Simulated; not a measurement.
# As2EuMn2, a composed functional: a self-consistent calculation at fixed positions

Program: an electronic-structure code (development build), plane waves with its own PAW datasets. The cell is strained, with displaced atoms. It was generated, and needn't be a real material.

## Input

Lengths are in Å, energies in eV and positions fractional. Keys for the starting density, mixing and convergence are left out.

```yaml
crystal:
  lattice:
    - [2.128568, 3.778152, 0.046322]
    - [-2.115703, 3.770724, -0.039295]
    - [0.144292, 0.006837, 7.184417]
  atoms:
    - { symbol: As, position: [0.341682, 0.320484, 0.259821] }
    - { symbol: As, position: [0.633584, 0.699304, 0.740913] }
    - { symbol: Eu, position: [0.022973, 0.009686, 0.998552], spin: 7.0 }
    - { symbol: Mn, position: [0.328652, 0.334833, 0.610221], spin: 4.5 }
    - { symbol: Mn, position: [0.630125, 0.66948, 0.388127], spin: 4.5 }
kpoints:
  mp_grid: { grid: [5, 5, 3], shift: [0, 0, 0] }
magnetization:
  spin_polarized: true
scf:
  occupations: { method: cold, width: 0.2218 }
hamiltonian:
  pseudopotentials: { kind: paw }
  xc:
    exchange: pbe
    correlation: pbe
    exx: { coeff: 0.408, omega: 0.319 }
basis:
  ecutwfc: 420
```

## Result

- Free energy: -26287.4994 eV per cell, -5257.4999 eV per atom (its zero depends on the PAW datasets)
- Energy extrapolated to zero smearing: -26287.4994 eV per cell
- Valence electrons: 77
- k-points at the start of the run: 38
- Spin: collinear
- Total spin moment of the cell: about 7.0 μB

Electrons near each atom are the smooth valence density's integral over a sphere (radii in Å: As 1.40, Eu 1.40, Mn 1.40). The spheres may overlap, only waves up to 11 Å⁻¹ are summed, and the values aren't ionic charges. The spin moments are the program's own, from other spheres that don't overlap.

| Atom | Electrons | Spin moment, μB |
|---|---|---|
| As 1 | 14.32 | -0.01 |
| As 2 | 14.33 | -0.03 |
| Eu 3 | 14.88 | 6.90 |
| Mn 4 | 14.03 | 4.37 |
| Mn 5 | 14.03 | -4.39 |

Long-wave Fourier components of the smooth valence density, as its integral over the cell times exp(-iG·r), in electrons:

| h k l | d, Å | Re | Im |
|---|---|---|---|
| 0 0 1 | 7.180 | -7.81 | 0.03 |
| 1 1 0 | 3.774 | -10.0 | -3.67 |
| 1 0 0 | 3.703 | -15.9 | -4.47 |
| 0 1 0 | 3.692 | -8.42 | -0.01 |
| 0 0 2 | 3.590 | -7.22 | 0.35 |
| 1 1 1 | 3.343 | 24.1 | -2.55 |
| 1 0 1 | 3.341 | 15.2 | 0.15 |
| 1 1 -1 | 3.338 | 12.1 | -0.43 |
| 0 1 -1 | 3.330 | 27.4 | -1.91 |
| 1 0 -1 | 3.244 | 26.4 | -0.37 |
| 0 1 1 | 3.239 | 11.4 | 0.53 |
| 1 0 2 | 2.625 | 4.47 | -2.55 |
| 0 1 -2 | 2.619 | 27.9 | -1.30 |
| 1 1 2 | 2.604 | 31.2 | 0.47 |

This state isn't known to be the ground state.
